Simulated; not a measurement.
# Ca2Ni8Ge2, a composed functional: a self-consistent calculation at fixed positions

Program: an electronic-structure code (development build), plane waves with its own PAW datasets. The cell is a known structure type with other elements put in, at an estimated volume. It was generated, and needn't be a real material.

## Input

Lengths are in Å, energies in eV and positions fractional. Keys for the starting density, mixing and convergence are left out.

```yaml
crystal:
  lattice:
    - [2.629045, 4.553634, 0.0]
    - [-2.629045, 4.553634, 0.0]
    - [0.0, 0.0, 7.103506]
  atoms:
    - { symbol: Ca, position: [0.0, 0.0, 0.5] }
    - { symbol: Ni, position: [0.5, 0.5, 0.2054] }
    - { symbol: Ni, position: [0.5, 0.0, 0.2054] }
    - { symbol: Ni, position: [0.0, 0.5, 0.2054] }
    - { symbol: Ni, position: [0.0, 0.5, 0.7946] }
    - { symbol: Ni, position: [0.5, 0.0, 0.7946] }
    - { symbol: Ni, position: [0.5, 0.5, 0.7946] }
    - { symbol: Ni, position: [0.3333, 0.3334, 0.5] }
    - { symbol: Ni, position: [0.6666, 0.6667, 0.5] }
    - { symbol: Ca, position: [0.0, 0.0, 0.0] }
    - { symbol: Ge, position: [0.3333, 0.3334, 0.0] }
    - { symbol: Ge, position: [0.6666, 0.6667, 0.0] }
kpoints:
  mp_grid: { grid: [4, 4, 3], shift: [0.0, 0.0, 0.0] }
magnetization:
  spin_polarized: false
scf:
  occupations: { method: gaussian, width: 0.0264 }
  lower_state_search: "off"
hamiltonian:
  pseudopotentials: { kind: paw }
  xc: { exchange: { pbe: 0.33, rpw86: 0.67 }, correlation: lda }
basis:
  ecutwfc: 420
```

## Result

- Free energy: -59510.9312 eV per cell, -4959.2443 eV per atom (its zero depends on the PAW datasets)
- Energy extrapolated to zero smearing: -59510.9274 eV per cell
- Valence electrons: 192
- k-points at the start of the run: 14
- Spin: not polarised

Electrons near each atom are the smooth valence density's integral over a sphere (radii in Å: Ca 1.40, Ni 1.38, Ge 1.40). The spheres may overlap, only waves up to 11 Å⁻¹ are summed, and the values aren't ionic charges.

| Atom | Electrons |
|---|---|
| Ca 1 | 8.38 |
| Ni 2 | 18.25 |
| Ni 3 | 18.25 |
| Ni 4 | 18.25 |
| Ni 5 | 18.25 |
| Ni 6 | 18.25 |
| Ni 7 | 18.25 |
| Ni 8 | 17.50 |
| Ni 9 | 17.50 |
| Ca 10 | 8.68 |
| Ge 11 | 14.70 |
| Ge 12 | 14.70 |

Long-wave Fourier components of the smooth valence density, as its integral over the cell times exp(-iG·r), in electrons:

| h k l | d, Å | Re | Im |
|---|---|---|---|
| 0 0 1 | 7.104 | 20.0 | 0.00 |
| 0 1 0 | 4.554 | -44.4 | 0.01 |
| 1 0 0 | 4.554 | -44.4 | -0.01 |
| 1 1 0 | 4.554 | -44.4 | 0.00 |
| 0 1 1 | 3.834 | -4.21 | 0.00 |
| 0 1 -1 | 3.834 | -4.21 | 0.00 |
| 1 0 1 | 3.834 | -4.21 | 0.00 |
| 1 0 -1 | 3.834 | -4.21 | 0.00 |
| 1 1 1 | 3.834 | -4.21 | 0.00 |
| 1 1 -1 | 3.834 | -4.21 | 0.00 |
| 0 0 2 | 3.552 | -11.1 | 0.00 |
| 0 1 2 | 2.801 | 10.5 | 0.01 |
| 0 1 -2 | 2.801 | 10.5 | 0.01 |
| 1 0 2 | 2.801 | 10.5 | -0.01 |

This state isn't known to be the ground state.
